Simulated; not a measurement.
# Ca4Tl4, revPBE: a self-consistent calculation at fixed positions

Program: an electronic-structure code (development build), plane waves with its own PAW datasets. The cell is a crystal's, with a point defect. It was generated, and needn't be a real material.

## Input

Lengths are in Å, energies in eV and positions fractional. Keys for the starting density, mixing and convergence are left out.

```yaml
crystal:
  lattice:
    - [7.444259, 0.030788, -0.125463]
    - [0.030788, 7.525131, -0.050144]
    - [-0.062732, -0.025072, 3.8485]
  atoms:
    - { symbol: Ca, position: [0.006554, 0.012374, 0.00998] }
    - { symbol: Tl, position: [0.994788, 0.495534, 0.015121] }
    - { symbol: Ca, position: [0.493685, 0.981554, 0.99357] }
    - { symbol: Ca, position: [0.499051, 0.500011, 0.978815] }
    - { symbol: Tl, position: [0.251244, 0.252782, 0.494438] }
    - { symbol: Tl, position: [0.258481, 0.76591, 0.514927] }
    - { symbol: Ca, position: [0.751581, 0.234436, 0.490116] }
    - { symbol: Tl, position: [0.741095, 0.73754, 0.528954] }
kpoints:
  mp_grid: { grid: [3, 3, 5], shift: [0.0, 0.0, 0.0] }
magnetization:
  spin_polarized: false
scf:
  occupations: { method: fermi_dirac, width: 0.1425 }
  lower_state_search: "off"
hamiltonian:
  pseudopotentials: { kind: paw }
  xc: revpbe
basis:
  ecutwfc: 420
```

## Result

- Free energy: -53099.7351 eV per cell, -6637.4669 eV per atom (its zero depends on the PAW datasets)
- Energy extrapolated to zero smearing: -53099.5849 eV per cell
- Valence electrons: 92
- k-points at the start of the run: 23
- Spin: not polarised

Electrons near each atom are the smooth valence density's integral over a sphere (radii in Å: Ca 1.40, Tl 1.40). The spheres may overlap, only waves up to 11 Å⁻¹ are summed, and the values aren't ionic charges.

| Atom | Electrons |
|---|---|
| Ca 1 | 8.50 |
| Tl 2 | 11.29 |
| Ca 3 | 8.53 |
| Ca 4 | 8.49 |
| Tl 5 | 11.38 |
| Tl 6 | 11.37 |
| Ca 7 | 8.52 |
| Tl 8 | 11.37 |

Long-wave Fourier components of the smooth valence density, as its integral over the cell times exp(-iG·r), in electrons:

| h k l | d, Å | Re | Im |
|---|---|---|---|
| 0 1 0 | 7.524 | -1.94 | 2.73 |
| 1 0 0 | 7.441 | 1.49 | -3.15 |
| 1 1 0 | 5.312 | -5.00 | -4.75 |
| 1 -1 0 | 5.270 | 0.13 | 1.13 |
| 0 0 1 | 3.847 | -3.93 | 1.62 |
| 0 2 0 | 3.762 | -3.77 | 0.37 |
| 2 0 0 | 3.720 | -3.81 | 0.84 |
| 1 0 -1 | 3.464 | 3.17 | 4.01 |
| 0 1 -1 | 3.443 | 0.58 | -1.32 |
| 0 1 1 | 3.407 | -5.19 | -1.84 |
| 1 0 1 | 3.372 | 1.95 | -0.75 |
| 1 2 0 | 3.368 | 6.79 | -0.44 |
| 1 -2 0 | 3.347 | -1.58 | 3.33 |
| 2 1 0 | 3.346 | -2.16 | -2.01 |

This state isn't known to be the ground state.
